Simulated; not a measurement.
# Pt3Er3Zn3, PBE: a self-consistent calculation at fixed positions

Program: an electronic-structure code (development build), plane waves with its own PAW datasets. The cell is a known structure type with other elements put in, then strained and with its atoms displaced. It was generated, and needn't be a real material.

## Input

Lengths are in Å, energies in eV and positions fractional. Keys for the starting density, mixing and convergence are left out.

```yaml
crystal:
  lattice:
    - [7.166346, 0.059695, 0.107631]
    - [-3.531475, 6.110774, -0.118741]
    - [0.057544, -0.040082, 3.739608]
  atoms:
    - { symbol: Pt, position: [0.346107, 0.649574, 0.967401] }
    - { symbol: Pt, position: [0.689586, 0.345176, 0.018445] }
    - { symbol: Er, position: [0.607162, 0.981197, 0.464498] }
    - { symbol: Er, position: [0.411158, 0.407253, 0.509669] }
    - { symbol: Er, position: [0.010038, 0.577593, 0.471175] }
    - { symbol: Pt, position: [0.964437, 0.994679, 0.499038] }
    - { symbol: Zn, position: [0.290174, 0.000974, 0.983293] }
    - { symbol: Zn, position: [0.73429, 0.732198, 0.068844] }
    - { symbol: Zn, position: [0.998556, 0.276443, 0.965797] }
kpoints:
  mp_grid: { grid: [3, 3, 5], shift: [0.0, 0.0, 0.5] }
magnetization:
  spin_polarized: false
scf:
  occupations: { method: fermi_dirac }
  lower_state_search: "off"
hamiltonian:
  pseudopotentials: { kind: paw }
  xc: pbe
basis:
  ecutwfc: 420
```

## Result

- Free energy: -83790.4778 eV per cell, -9310.0531 eV per atom (its zero depends on the PAW datasets)
- Energy extrapolated to zero smearing: -83789.6821 eV per cell
- Valence electrons: 156
- k-points at the start of the run: 23
- Spin: not polarised

Electrons near each atom are the smooth valence density's integral over a sphere (radii in Å: Pt 1.40, Er 1.40, Zn 1.40). The spheres may overlap, only waves up to 11 Å⁻¹ are summed, and the values aren't ionic charges.

| Atom | Electrons |
|---|---|
| Pt 1 | 17.28 |
| Pt 2 | 17.21 |
| Er 3 | 20.29 |
| Er 4 | 20.22 |
| Er 5 | 20.20 |
| Pt 6 | 17.12 |
| Zn 7 | 11.24 |
| Zn 8 | 11.64 |
| Zn 9 | 11.61 |

Long-wave Fourier components of the smooth valence density, as its integral over the cell times exp(-iG·r), in electrons:

| h k l | d, Å | Re | Im |
|---|---|---|---|
| 1 0 0 | 6.234 | -4.68 | 6.25 |
| 1 -1 0 | 6.141 | -4.18 | 10.2 |
| 0 1 0 | 6.139 | -8.75 | 0.95 |
| 0 0 1 | 3.738 | -9.09 | -5.55 |
| 2 -1 0 | 3.582 | -1.97 | -8.21 |
| 1 1 0 | 3.580 | 3.39 | 12.5 |
| 1 -2 0 | 3.527 | 11.5 | 11.8 |
| 1 -1 1 | 3.247 | -11.5 | -3.76 |
| 1 0 1 | 3.228 | 3.31 | -1.76 |
| 0 1 -1 | 3.224 | -11.9 | -0.36 |
| 1 0 -1 | 3.184 | -16.9 | -2.15 |
| 0 1 1 | 3.162 | -2.39 | -3.09 |
| 1 -1 -1 | 3.141 | -5.11 | -6.53 |
| 2 0 0 | 3.117 | 15.3 | 7.32 |

This state isn't known to be the ground state.
